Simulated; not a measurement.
# MoOs2, a composed functional: a self-consistent calculation at fixed positions

Program: an electronic-structure code (development build), plane waves with its own PAW datasets. The cell is a known structure type with other elements put in, at an estimated volume. It was generated, and needn't be a real material.

## Input

Lengths are in Å, energies in eV and positions fractional. Keys for the starting density, mixing and convergence are left out.

```yaml
crystal:
  lattice:
    - [0.0, 0.0, 3.76460236]
    - [2.64243303, 0.0, 0.0]
    - [1.32121701, 3.96076529, -1.88230069]
  atoms:
    - { symbol: Mo, position: [0.0, 0.0, 0.0] }
    - { symbol: Os, position: [0.353, 0.647, 0.706] }
    - { symbol: Os, position: [0.647, 0.353, 0.294] }
kpoints:
  mp_grid: { grid: [5, 7, 5], shift: [0.0, 0.5, 0.5] }
magnetization:
  spin_polarized: false
scf:
  occupations: { method: fermi_dirac }
  lower_state_search: "off"
hamiltonian:
  pseudopotentials: { kind: paw }
  xc: { exchange: { b88: 0.74, slater: 0.26 }, correlation: pbe }
basis:
  ecutwfc: 420
```

## Result

- Free energy: -27566.3544 eV per cell, -9188.7848 eV per atom (its zero depends on the PAW datasets)
- Energy extrapolated to zero smearing: -27566.3077 eV per cell
- Valence electrons: 46
- k-points at the start of the run: 54
- Spin: not polarised

Electrons near each atom are the smooth valence density's integral over a sphere (radii in Å: Mo 1.40, Os 1.40). The spheres may overlap, only waves up to 11 Å⁻¹ are summed, and the values aren't ionic charges.

| Atom | Electrons |
|---|---|
| Mo 1 | 13.59 |
| Os 2 | 15.59 |
| Os 3 | 15.59 |

Long-wave Fourier components of the smooth valence density, as its integral over the cell times exp(-iG·r), in electrons:

| h k l | d, Å | Re | Im |
|---|---|---|---|
| 0 0 1 | 3.961 | 3.63 | 0.00 |
| 1 0 0 | 3.400 | -3.57 | 0.00 |
| 1 0 -1 | 3.400 | -3.57 | 0.00 |
| 0 1 0 | 2.507 | -2.65 | 0.00 |
| 0 1 1 | 2.507 | -2.64 | 0.00 |
| 1 -1 -1 | 2.163 | 16.6 | 0.00 |
| 1 1 0 | 2.163 | 16.6 | 0.00 |
| 1 0 1 | 2.162 | 15.8 | 0.00 |
| 1 0 -2 | 2.162 | 15.8 | 0.00 |
| 0 0 2 | 1.980 | -4.27 | 0.00 |
| 1 1 -1 | 1.898 | 1.47 | 0.00 |
| 1 -1 0 | 1.898 | 1.47 | 0.00 |
| 1 -1 -2 | 1.898 | 1.47 | 0.00 |
| 1 1 1 | 1.898 | 1.47 | 0.00 |

This state isn't known to be the ground state.
